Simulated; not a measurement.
# Au4S3, a composed functional: a self-consistent calculation at fixed positions

Program: an electronic-structure code (development build), plane waves with its own PAW datasets. The cell is a known structure type with other elements put in, then strained and with its atoms displaced. It was generated, and needn't be a real material.

## Input

Lengths are in Å, energies in eV and positions fractional. Keys for the starting density, mixing and convergence are left out.

```yaml
crystal:
  lattice:
    - [1.818409, 3.134451, 0.00643]
    - [-1.827252, 3.139557, 0.007929]
    - [-0.001771, -2.065241, 11.454074]
  atoms:
    - { symbol: Au, position: [0.107719, 0.238155, 0.442469] }
    - { symbol: Au, position: [0.930408, 0.80102, 0.572934] }
    - { symbol: Au, position: [0.258063, 0.314637, 0.840186] }
    - { symbol: Au, position: [0.626314, 0.657378, 0.141269] }
    - { symbol: S, position: [0.178464, 0.890075, 0.983352] }
    - { symbol: S, position: [0.428414, 0.332272, 0.256261] }
    - { symbol: S, position: [0.640443, 0.510074, 0.721186] }
kpoints:
  mp_grid: { grid: [6, 6, 2], shift: [0.0, 0.5, 0.5] }
magnetization:
  spin_polarized: false
scf:
  occupations: { method: fermi_dirac }
  lower_state_search: "off"
hamiltonian:
  pseudopotentials: { kind: paw }
  xc: { exchange: { slater: 0.78, pbe: 0.22 }, correlation: pbe }
basis:
  ecutwfc: 420
```

## Result

- Free energy: -54008.0656 eV per cell, -7715.4379 eV per atom (its zero depends on the PAW datasets)
- Energy extrapolated to zero smearing: -54007.9956 eV per cell
- Valence electrons: 94
- k-points at the start of the run: 36
- Spin: not polarised

Electrons near each atom are the smooth valence density's integral over a sphere (radii in Å: Au 1.40, S 1.32). The spheres may overlap, only waves up to 11 Å⁻¹ are summed, and the values aren't ionic charges.

| Atom | Electrons |
|---|---|
| Au 1 | 18.01 |
| Au 2 | 18.09 |
| Au 3 | 17.98 |
| Au 4 | 18.03 |
| S 5 | 5.40 |
| S 6 | 5.28 |
| S 7 | 5.35 |

Long-wave Fourier components of the smooth valence density, as its integral over the cell times exp(-iG·r), in electrons:

| h k l | d, Å | Re | Im |
|---|---|---|---|
| 0 0 1 | 11.459 | -7.79 | 3.36 |
| 0 0 2 | 5.729 | 7.61 | -3.68 |
| 0 0 3 | 3.820 | -29.6 | -1.66 |
| 0 1 0 | 3.144 | -8.66 | -2.03 |
| 1 0 0 | 3.136 | 8.34 | -7.41 |
| 1 1 -1 | 3.123 | 19.9 | -3.09 |
| 0 1 -1 | 3.102 | -13.4 | 1.79 |
| 1 0 -1 | 3.096 | -31.4 | -9.57 |
| 1 1 0 | 3.088 | -17.3 | -4.95 |
| 0 1 1 | 2.965 | -3.07 | 4.36 |
| 1 0 1 | 2.958 | -13.0 | 6.87 |
| 1 1 -2 | 2.942 | 0.75 | 8.64 |
| 0 1 -2 | 2.865 | -23.2 | 3.03 |
| 0 0 4 | 2.865 | -12.6 | -1.71 |

This state isn't known to be the ground state.
